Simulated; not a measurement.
# S4RhCu3, r2SCAN: a self-consistent calculation at fixed positions

Program: an electronic-structure code (development build), plane waves with its own PAW datasets. The cell is a known structure type with other elements put in, then strained and with its atoms displaced. It was generated, and needn't be a real material.

## Input

Lengths are in Å, energies in eV and positions fractional. Keys for the starting density, mixing and convergence are left out.

```yaml
crystal:
  lattice:
    - [0.009462, 5.220465, 0.040814]
    - [5.219036, 0.009462, 0.030635]
    - [2.584821, 2.575758, -4.974663]
  atoms:
    - { symbol: S, position: [0.369466, 0.420624, 0.74342] }
    - { symbol: S, position: [0.602278, 0.13367, 0.249306] }
    - { symbol: S, position: [0.860818, 0.873632, 0.754048] }
    - { symbol: S, position: [0.141774, 0.597893, 0.238677] }
    - { symbol: Rh, position: [0.498439, 0.506355, 0.000536] }
    - { symbol: Cu, position: [0.014497, 0.970341, 0.979352] }
    - { symbol: Cu, position: [0.740152, 0.286003, 0.507233] }
    - { symbol: Cu, position: [0.29489, 0.72405, 0.464864] }
kpoints:
  mp_grid: { grid: [4, 4, 4], shift: [0.0, 0.5, 0.0] }
magnetization:
  spin_polarized: false
scf:
  occupations: { method: gaussian, width: 0.0159 }
  lower_state_search: "off"
hamiltonian:
  pseudopotentials: { kind: paw }
  xc: r2scan
basis:
  ecutwfc: 500
```

## Result

- Free energy: -29933.4486 eV per cell, -3741.6811 eV per atom (its zero depends on the PAW datasets)
- Energy extrapolated to zero smearing: -29933.4483 eV per cell
- Valence electrons: 98
- k-points at the start of the run: 32
- Spin: not polarised

Electrons near each atom are the smooth valence density's integral over a sphere (radii in Å: S 1.32, Rh 1.40, Cu 1.40). The spheres may overlap, only waves up to 11 Å⁻¹ are summed, and the values aren't ionic charges.

| Atom | Electrons |
|---|---|
| S 1 | 5.89 |
| S 2 | 5.59 |
| S 3 | 5.65 |
| S 4 | 5.93 |
| Rh 5 | 17.02 |
| Cu 6 | 18.77 |
| Cu 7 | 18.85 |
| Cu 8 | 19.20 |

Long-wave Fourier components of the smooth valence density, as its integral over the cell times exp(-iG·r), in electrons:

| h k l | d, Å | Re | Im |
|---|---|---|---|
| 0 0 1 | 5.010 | -2.37 | -0.77 |
| 1 0 0 | 4.659 | -3.63 | -1.61 |
| 0 1 0 | 4.651 | -5.06 | 4.13 |
| 0 1 1 | 4.606 | 11.3 | 6.60 |
| 1 0 1 | 4.600 | 3.84 | 1.10 |
| 1 1 1 | 3.697 | -3.48 | 6.08 |
| 1 -1 0 | 3.684 | -1.93 | 0.25 |
| 1 1 0 | 3.003 | 53.9 | 7.31 |
| 1 -1 -1 | 2.972 | 49.5 | -19.3 |
| 1 -1 1 | 2.964 | 51.9 | 8.54 |
| 1 1 2 | 2.948 | 52.1 | -4.41 |
| 1 0 -1 | 2.833 | 12.8 | -5.25 |
| 0 1 -1 | 2.828 | 6.81 | 1.22 |
| 0 1 2 | 2.798 | -8.92 | 5.17 |

This state isn't known to be the ground state.
